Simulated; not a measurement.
# Br4, Hartree-Fock: a self-consistent calculation at fixed positions

Program: an electronic-structure code (development build), plane waves with its own PAW datasets. The cell is strained, with displaced atoms. It was generated, and needn't be a real material.

## Input

Lengths are in Å, energies in eV and positions fractional. Keys for the starting density, mixing and convergence are left out.

```yaml
crystal:
  lattice:
    - [0.014073, 4.499845, -0.024241]
    - [8.36845, -2.22374, -0.057481]
    - [0.072816, 0.047183, -8.721653]
  atoms:
    - { symbol: Br, position: [0.167671, 0.013294, 0.897883] }
    - { symbol: Br, position: [0.403259, 0.014985, 0.394044] }
    - { symbol: Br, position: [0.866862, 0.999995, 0.116981] }
    - { symbol: Br, position: [0.590725, 0.011882, 0.59906] }
kpoints:
  mp_grid: { grid: [3, 1, 1], shift: [0, 0, 0] }
magnetization:
  spin_polarized: false
scf:
  occupations: { method: fermi_dirac, width: 0.0107 }
hamiltonian:
  pseudopotentials: { kind: paw }
  xc: hf
basis:
  ecutwfc: 420
```

## Result

The hybrid ran on the mesh above. Its free energy and density were then corrected to a 4×2×2 mesh, by adding the change that a PBE run showed between the two meshes.

- Free energy: -10973.6239 eV per cell, -2743.4060 eV per atom (its zero depends on the PAW datasets)
- Valence electrons: 28
- k-points at the start of the run: 2
- Spin: not polarised

Electrons near each atom are the smooth valence density's integral over a sphere (radii in Å: Br 1.40). The spheres may overlap, only waves up to 11 Å⁻¹ are summed, and the values aren't ionic charges.

| Atom | Electrons |
|---|---|
| Br 1 | 6.01 |
| Br 2 | 6.46 |
| Br 3 | 6.02 |
| Br 4 | 6.46 |

Long-wave Fourier components of the smooth valence density, as its integral over the cell times exp(-iG·r), in electrons:

| h k l | d, Å | Re | Im |
|---|---|---|---|
| 0 0 1 | 8.720 | -0.30 | -0.67 |
| 0 1 0 | 8.374 | 24.7 | -1.56 |
| 0 1 1 | 6.091 | -0.09 | -0.22 |
| 0 1 -1 | 5.991 | -0.47 | 0.97 |
| 0 0 2 | 4.360 | 4.28 | -0.06 |
| 1 0 0 | 4.352 | -2.17 | -0.72 |
| 1 -1 0 | 4.339 | -1.77 | -1.13 |
| 0 2 0 | 4.187 | 16.9 | -2.15 |
| 1 0 1 | 3.917 | 10.4 | -1.08 |
| 0 1 2 | 3.894 | 4.27 | -0.36 |
| 1 -1 1 | 3.894 | 10.3 | -0.55 |
| 1 -1 -1 | 3.875 | 7.72 | 0.65 |
| 1 0 -1 | 3.872 | 7.38 | 0.01 |
| 0 1 -2 | 3.841 | 3.39 | -0.21 |

A later search on this cell and these settings reached a state 14 meV per atom lower, so the state above isn't the ground state.
